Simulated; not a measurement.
# DyP, r2SCAN: a self-consistent calculation at fixed positions

Program: an electronic-structure code (development build), plane waves with its own PAW datasets. The cell is a known structure type with other elements put in, then strained and with its atoms displaced. It was generated, and needn't be a real material.

## Input

Lengths are in Å, energies in eV and positions fractional. Keys for the starting density, mixing and convergence are left out.

```yaml
crystal:
  lattice:
    - [0.002189, 2.95481, 2.967387]
    - [2.954638, 0.006709, 2.962867]
    - [2.949735, 2.945387, 0.011612]
  atoms:
    - { symbol: Dy, position: [0.041132, 0.979783, 0.974091] }
    - { symbol: P, position: [0.517031, 0.513277, 0.473987] }
kpoints:
  mp_grid: { grid: [5, 5, 5], shift: [0.0, 0.0, 0.0] }
magnetization:
  spin_polarized: false
scf:
  occupations: { method: tetrahedron }
hamiltonian:
  pseudopotentials: { kind: paw }
  xc: r2scan
basis:
  ecutwfc: 500
```

## Result

- Free energy: -11375.5638 eV per cell, -5687.7819 eV per atom (its zero depends on the PAW datasets)
- Valence electrons: 25
- k-points at the start of the run: 63
- Spin: not polarised

Electrons near each atom are the smooth valence density's integral over a sphere (radii in Å: Dy 1.40, P 1.39). The spheres may overlap, only waves up to 11 Å⁻¹ are summed, and the values aren't ionic charges.

| Atom | Electrons |
|---|---|
| Dy 1 | 17.70 |
| P 2 | 4.50 |

Long-wave Fourier components of the smooth valence density, as the integral over the cell of the density times exp(-iG·r), in electrons:

| h k l | d, Å | Re | Im |
|---|---|---|---|
| 1 1 1 | 3.417 | 11.3 | 0.50 |
| 1 0 0 | 3.414 | 10.8 | -3.25 |
| 0 1 0 | 3.407 | 11.2 | 1.94 |
| 0 0 1 | 3.399 | 11.1 | 1.82 |
| 1 1 0 | 2.959 | 14.1 | -1.97 |
| 0 1 1 | 2.951 | 13.7 | 3.68 |
| 1 0 1 | 2.947 | 14.1 | -1.07 |
| 2 1 1 | 2.094 | 9.26 | -2.10 |
| 1 2 1 | 2.092 | 9.38 | 1.39 |
| 1 0 -1 | 2.087 | 8.65 | -3.81 |
| 1 -1 0 | 2.086 | 8.78 | -3.41 |
| 1 1 2 | 2.084 | 9.26 | 1.80 |
| 0 1 -1 | 2.082 | 9.41 | -0.42 |
| 2 2 1 | 1.787 | 7.42 | -0.74 |

This state isn't known to be the ground state. Spin polarisation was switched off, and a magnetic state may lie much lower.
